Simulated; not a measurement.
# SrCaF6, r2SCAN: a self-consistent calculation at fixed positions

Program: an electronic-structure code (development build), plane waves with its own PAW datasets. The cell is a known structure type with other elements put in, at an estimated volume. It was generated, and needn't be a real material.

## Input

Lengths are in Å, energies in eV and positions fractional. Keys for the starting density, mixing and convergence are left out.

```yaml
crystal:
  lattice:
    - [2.809976, 4.86702, 0.0]
    - [-2.809976, 4.86702, 0.0]
    - [0.0, -3.24468, 4.968718]
  atoms:
    - { symbol: Sr, position: [0.0, 0.0, 0.0] }
    - { symbol: Ca, position: [0.5, 0.5, 0.5] }
    - { symbol: F, position: [0.22, 0.63, 0.775] }
    - { symbol: F, position: [0.925, 0.22, 0.775] }
    - { symbol: F, position: [0.63, 0.925, 0.775] }
    - { symbol: F, position: [0.78, 0.37, 0.225] }
    - { symbol: F, position: [0.075, 0.78, 0.225] }
    - { symbol: F, position: [0.37, 0.075, 0.225] }
kpoints:
  mp_grid: { grid: [4, 4, 4], shift: [0.0, 0.0, 0.5] }
magnetization:
  spin_polarized: false
scf:
  occupations: { method: fermi_dirac }
  lower_state_search: "off"
hamiltonian:
  pseudopotentials: { kind: paw }
  xc: r2scan
basis:
  ecutwfc: 500
```

## Result

- Free energy: -10236.0378 eV per cell, -1279.5047 eV per atom (its zero depends on the PAW datasets)
- Energy extrapolated to zero smearing: -10235.8568 eV per cell
- Valence electrons: 62
- k-points at the start of the run: 12
- Spin: not polarised

Electrons near each atom are the smooth valence density's integral over a sphere (radii in Å: Sr 1.40, Ca 1.40, F 0.96). The spheres may overlap, only waves up to 11 Å⁻¹ are summed, and the values aren't ionic charges.

| Atom | Electrons |
|---|---|
| Sr 1 | 9.21 |
| Ca 2 | 8.29 |
| F 3 | 6.68 |
| F 4 | 6.68 |
| F 5 | 6.68 |
| F 6 | 6.68 |
| F 7 | 6.68 |
| F 8 | 6.68 |

Long-wave Fourier components of the smooth valence density, as its integral over the cell times exp(-iG·r), in electrons:

| h k l | d, Å | Re | Im |
|---|---|---|---|
| 0 0 1 | 4.969 | 5.77 | 0.00 |
| 0 1 0 | 4.627 | 4.63 | 0.00 |
| 1 0 0 | 4.627 | 4.63 | 0.00 |
| 1 1 -1 | 4.627 | 4.63 | 0.00 |
| 0 1 -1 | 4.075 | 16.2 | 0.00 |
| 1 0 -1 | 4.075 | 16.2 | 0.00 |
| 1 1 0 | 4.075 | 16.2 | 0.00 |
| 0 1 1 | 2.959 | 8.62 | 0.00 |
| 1 0 1 | 2.959 | 8.62 | 0.00 |
| 1 1 -2 | 2.959 | 8.62 | 0.00 |
| 1 2 -1 | 2.810 | -5.17 | 0.00 |
| 1 -1 0 | 2.810 | -5.17 | 0.00 |
| 2 1 -1 | 2.810 | -5.17 | 0.00 |
| 0 1 -2 | 2.542 | -4.24 | 0.00 |

This state isn't known to be the ground state.
